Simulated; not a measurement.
# Dy4Co2InGe4, r2SCAN: a self-consistent calculation at fixed positions

Program: an electronic-structure code (development build), plane waves with its own PAW datasets. The cell is a known structure type with other elements put in, at an estimated volume. It was generated, and needn't be a real material.

## Input

Lengths are in Å, energies in eV and positions fractional. Keys for the starting density, mixing and convergence are left out.

```yaml
crystal:
  lattice:
    - [0.0, 4.280831, 0.0]
    - [7.865993, -2.140415, 0.0]
    - [2.159045, 0.0, -6.834757]
  atoms:
    - { symbol: Dy, position: [0.34577, 0.69154, 0.94263] }
    - { symbol: Dy, position: [0.65423, 0.30846, 0.05737] }
    - { symbol: Dy, position: [0.5891, 0.1782, 0.62048] }
    - { symbol: Dy, position: [0.4109, 0.8218, 0.37952] }
    - { symbol: Co, position: [0.21787, 0.43574, 0.3752] }
    - { symbol: Co, position: [0.78213, 0.56426, 0.6248] }
    - { symbol: In, position: [0.0, 0.0, 0.0] }
    - { symbol: Ge, position: [0.06687, 0.13374, 0.34539] }
    - { symbol: Ge, position: [0.93313, 0.86626, 0.65461] }
    - { symbol: Ge, position: [0.21158, 0.42316, 0.71979] }
    - { symbol: Ge, position: [0.78842, 0.57684, 0.28021] }
kpoints:
  mp_grid: { grid: [5, 3, 3], shift: [0.0, 0.5, 0.0] }
magnetization:
  spin_polarized: false
scf:
  occupations: { method: fermi_dirac }
  lower_state_search: standard
hamiltonian:
  pseudopotentials: { kind: paw }
  xc: r2scan
basis:
  ecutwfc: 500
```

## Result

- Free energy: -75547.8372 eV per cell, -6867.9852 eV per atom (its zero depends on the PAW datasets)
- Energy extrapolated to zero smearing: -75547.1885 eV per cell
- Valence electrons: 183
- k-points at the start of the run: 23
- Spin: not polarised

Electrons near each atom are the smooth valence density's integral over a sphere (radii in Å: Dy 1.40, Co 1.39, In 1.40, Ge 1.40). The spheres may overlap, only waves up to 11 Å⁻¹ are summed, and the values aren't ionic charges.

| Atom | Electrons |
|---|---|
| Dy 1 | 17.84 |
| Dy 2 | 17.84 |
| Dy 3 | 17.85 |
| Dy 4 | 17.85 |
| Co 5 | 16.77 |
| Co 6 | 16.77 |
| In 7 | 11.43 |
| Ge 8 | 13.14 |
| Ge 9 | 13.14 |
| Ge 10 | 13.16 |
| Ge 11 | 13.16 |

Long-wave Fourier components of the smooth valence density, as its integral over the cell times exp(-iG·r), in electrons:

| h k l | d, Å | Re | Im |
|---|---|---|---|
| 0 1 0 | 7.501 | -20.8 | 0.00 |
| 0 0 1 | 6.835 | -23.1 | 0.00 |
| 0 1 1 | 6.038 | 0.86 | 0.00 |
| 0 1 -1 | 4.431 | 6.59 | 0.00 |
| 1 0 0 | 4.117 | -1.58 | 0.00 |
| 1 -1 0 | 4.117 | -1.61 | 0.00 |
| 0 2 1 | 3.807 | -11.5 | 0.00 |
| 0 2 0 | 3.750 | -1.19 | 0.00 |
| 1 0 1 | 3.663 | -12.7 | 0.00 |
| 1 -1 -1 | 3.663 | -12.7 | 0.00 |
| 0 1 2 | 3.538 | -6.54 | 0.00 |
| 0 0 2 | 3.417 | 3.66 | 0.00 |
| 1 0 -1 | 3.404 | 3.14 | 0.00 |
| 1 -1 1 | 3.404 | 3.11 | 0.00 |

This state isn't known to be the ground state.
